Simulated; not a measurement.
# Na4I2H2, PBE: a self-consistent calculation at fixed positions

Program: an electronic-structure code (development build), plane waves with its own PAW datasets. The cell is a known structure type with other elements put in, then strained and with its atoms displaced. It was generated, and needn't be a real material.

## Input

Lengths are in Å, energies in eV and positions fractional. Keys for the starting density, mixing and convergence are left out.

```yaml
crystal:
  lattice:
    - [4.040118, 0.025713, 0.036516]
    - [0.043827, 6.856008, 0.031858]
    - [0.044468, -2.319734, 6.596442]
  atoms:
    - { symbol: Na, position: [0.079672, 0.779602, 0.271412] }
    - { symbol: Na, position: [0.564563, 0.758151, 0.731349] }
    - { symbol: Na, position: [0.993456, 0.239582, 0.753216] }
    - { symbol: Na, position: [0.476321, 0.250963, 0.265429] }
    - { symbol: I, position: [0.559904, 0.493319, 0.022591] }
    - { symbol: I, position: [0.995488, 0.497007, 0.511575] }
    - { symbol: H, position: [0.059853, 0.986382, 0.961082] }
    - { symbol: H, position: [0.475872, 0.007206, 0.479418] }
kpoints:
  mp_grid: { grid: [5, 3, 3], shift: [0.0, 0.5, 0.0] }
magnetization:
  spin_polarized: false
scf:
  occupations: { method: fermi_dirac, width: 0.0372 }
  lower_state_search: "off"
hamiltonian:
  pseudopotentials: { kind: paw }
  xc: pbe
basis:
  ecutwfc: 420
```

## Result

- Free energy: -21006.9007 eV per cell, -2625.8626 eV per atom (its zero depends on the PAW datasets)
- Energy extrapolated to zero smearing: -21006.9007 eV per cell
- Valence electrons: 72
- k-points at the start of the run: 23
- Spin: not polarised

Electrons near each atom are the smooth valence density's integral over a sphere (radii in Å: Na 1.40, I 1.40, H 0.66). The spheres may overlap, only waves up to 11 Å⁻¹ are summed, and the values aren't ionic charges.

| Atom | Electrons |
|---|---|
| Na 1 | 8.28 |
| Na 2 | 8.34 |
| Na 3 | 8.33 |
| Na 4 | 8.37 |
| I 5 | 15.26 |
| I 6 | 15.30 |
| H 7 | 0.57 |
| H 8 | 0.58 |

Long-wave Fourier components of the smooth valence density, as its integral over the cell times exp(-iG·r), in electrons:

| h k l | d, Å | Re | Im |
|---|---|---|---|
| 0 0 1 | 6.606 | -2.76 | -0.86 |
| 0 1 0 | 6.478 | -25.6 | -1.01 |
| 0 1 -1 | 5.640 | 0.09 | -2.20 |
| 1 0 0 | 4.039 | 0.58 | 3.02 |
| 0 1 1 | 4.014 | -0.32 | -0.89 |
| 1 0 1 | 3.474 | -26.2 | 7.98 |
| 1 1 0 | 3.455 | 0.44 | -5.55 |
| 0 1 -2 | 3.433 | -23.6 | -6.00 |
| 1 0 -1 | 3.419 | -12.4 | -0.22 |
| 1 -1 0 | 3.400 | 0.45 | -5.29 |
| 0 2 -1 | 3.378 | -0.79 | 1.38 |
| 0 0 2 | 3.303 | -3.91 | -2.18 |
| 1 1 -1 | 3.284 | -1.89 | 3.60 |
| 1 -1 1 | 3.284 | -4.72 | -1.90 |

This state isn't known to be the ground state.
